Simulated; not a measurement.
# Cr2Y2S4O2, r2SCAN: a self-consistent calculation at fixed positions

Program: an electronic-structure code (development build), plane waves with its own PAW datasets. The cell is a known structure type with other elements put in, at an estimated volume. It was generated, and needn't be a real material.

## Input

Lengths are in Å, energies in eV and positions fractional. Keys for the starting density, mixing and convergence are left out.

```yaml
crystal:
  lattice:
    - [0.0, 0.0, 3.652187]
    - [0.009577, -7.841885, 0.0]
    - [5.679974, 0.0, 1.826093]
  atoms:
    - { symbol: Cr, position: [0.5, 0.5, 0.0] }
    - { symbol: Cr, position: [0.0, 0.0, 0.0] }
    - { symbol: "Y", position: [0.26555, 0.79203, 0.4689] }
    - { symbol: "Y", position: [0.73445, 0.20797, 0.5311] }
    - { symbol: S, position: [0.5426, 0.8019, 0.9148] }
    - { symbol: S, position: [0.4574, 0.1981, 0.0852] }
    - { symbol: O, position: [0.8348, 0.9404, 0.3304] }
    - { symbol: O, position: [0.1652, 0.0596, 0.6696] }
    - { symbol: S, position: [0.865, 0.5299, 0.27] }
    - { symbol: S, position: [0.135, 0.4701, 0.73] }
kpoints:
  mp_grid: { grid: [5, 3, 3], shift: [0.5, 0.0, 0.0] }
magnetization:
  spin_polarized: false
scf:
  occupations: { method: fermi_dirac, width: 0.0884 }
  lower_state_search: "off"
hamiltonian:
  pseudopotentials: { kind: paw }
  xc: r2scan
basis:
  ecutwfc: 500
```

## Result

- Free energy: -19258.1854 eV per cell, -1925.8185 eV per atom (its zero depends on the PAW datasets)
- Energy extrapolated to zero smearing: -19257.9900 eV per cell
- Valence electrons: 86
- k-points at the start of the run: 23
- Spin: not polarised

Electrons near each atom are the smooth valence density's integral over a sphere (radii in Å: Cr 1.40, Y 1.40, S 1.32, O 0.95). The spheres may overlap, only waves up to 11 Å⁻¹ are summed, and the values aren't ionic charges.

| Atom | Electrons |
|---|---|
| Cr 1 | 13.47 |
| Cr 2 | 13.72 |
| Y 3 | 8.76 |
| Y 4 | 8.76 |
| S 5 | 5.45 |
| S 6 | 5.45 |
| O 7 | 5.75 |
| O 8 | 5.75 |
| S 9 | 5.45 |
| S 10 | 5.45 |

Long-wave Fourier components of the smooth valence density, as its integral over the cell times exp(-iG·r), in electrons:

| h k l | d, Å | Re | Im |
|---|---|---|---|
| 0 1 0 | 7.842 | 8.60 | 0.00 |
| 0 0 1 | 5.680 | 9.56 | 0.00 |
| 0 1 1 | 4.603 | -1.57 | 0.00 |
| 0 1 -1 | 4.597 | -9.04 | 0.00 |
| 0 2 0 | 3.921 | 18.6 | 0.00 |
| 1 0 0 | 3.477 | 1.81 | 0.00 |
| 1 0 1 | 3.477 | 1.81 | 0.00 |
| 0 2 1 | 3.229 | 23.4 | 0.00 |
| 0 2 -1 | 3.225 | 18.1 | 0.00 |
| 1 1 1 | 3.179 | 12.5 | 0.00 |
| 1 -1 0 | 3.179 | 12.5 | 0.00 |
| 1 1 0 | 3.178 | 23.2 | 0.00 |
| 1 -1 1 | 3.178 | 23.2 | 0.00 |
| 0 0 2 | 2.840 | 20.1 | 0.00 |

This state isn't known to be the ground state.
